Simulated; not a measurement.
# RbCd4As3, a composed functional: a self-consistent calculation at fixed positions

Program: an electronic-structure code (development build), plane waves with its own PAW datasets. The cell is strained, with displaced atoms. It was generated, and needn't be a real material.

## Input

Lengths are in Å, energies in eV and positions fractional. Keys for the starting density, mixing and convergence are left out.

```yaml
crystal:
  lattice:
    - [4.539262, -0.130913, -0.056352]
    - [-2.383005, 4.052504, -0.049014]
    - [-2.462499, 1.149191, 12.399239]
  atoms:
    - { symbol: Rb, position: [0.501736, 0.526258, 0.493244] }
    - { symbol: Cd, position: [0.085071, 0.987579, 0.244957] }
    - { symbol: Cd, position: [0.910481, 0.112875, 0.728961] }
    - { symbol: Cd, position: [0.34274, 0.677365, 0.884891] }
    - { symbol: Cd, position: [0.695719, 0.287787, 0.081573] }
    - { symbol: As, position: [0.265249, 0.796957, 0.711444] }
    - { symbol: As, position: [0.708572, 0.17811, 0.294064] }
    - { symbol: As, position: [0.996634, 0.02954, 0.99194] }
kpoints:
  mp_grid: { grid: [3, 3, 1], shift: [0, 0, 0] }
magnetization:
  spin_polarized: false
scf:
  occupations: { method: gaussian, width: 0.0463 }
hamiltonian:
  pseudopotentials: { kind: paw }
  xc: { preset: r2scan0, exx: 0.161 }
basis:
  ecutwfc: 500
```

## Result

The hybrid ran on the mesh above. Its free energy and density were then corrected to a 5×5×2 mesh, by adding the change that an r2SCAN run showed between the two meshes.

- Free energy: -50943.0591 eV per cell, -6367.8824 eV per atom (its zero depends on the PAW datasets)
- Valence electrons: 134
- k-points at the start of the run: 5
- Spin: not polarised

Electrons near each atom are the smooth valence density's integral over a sphere (radii in Å: Rb 1.40, Cd 1.40, As 1.40). The spheres may overlap, only waves up to 11 Å⁻¹ are summed, and the values aren't ionic charges.

| Atom | Electrons |
|---|---|
| Rb 1 | 7.46 |
| Cd 2 | 18.80 |
| Cd 3 | 18.77 |
| Cd 4 | 18.98 |
| Cd 5 | 18.68 |
| As 6 | 14.48 |
| As 7 | 14.20 |
| As 8 | 14.07 |

Long-wave Fourier components of the smooth valence density, as its integral over the cell times exp(-iG·r), in electrons:

| h k l | d, Å | Re | Im |
|---|---|---|---|
| 0 0 1 | 12.386 | 28.2 | 3.62 |
| 0 0 2 | 6.193 | -26.7 | -0.52 |
| 0 0 3 | 4.129 | 19.5 | -1.34 |
| 1 -1 -1 | 4.018 | 27.1 | 8.73 |
| 0 1 0 | 3.974 | 31.6 | -10.7 |
| 1 -1 0 | 3.946 | -9.87 | 14.1 |
| 0 1 1 | 3.860 | -20.9 | -11.5 |
| 1 0 0 | 3.807 | 14.8 | 2.02 |
| 1 0 -1 | 3.796 | -15.7 | 2.36 |
| 0 1 -1 | 3.713 | 30.8 | 3.01 |
| 1 -1 -2 | 3.710 | 31.0 | -6.84 |
| 1 -1 1 | 3.545 | -35.9 | -4.53 |
| 1 0 1 | 3.500 | 26.2 | 0.75 |
| 1 0 -2 | 3.474 | -33.3 | 14.7 |

This state isn't known to be the ground state.
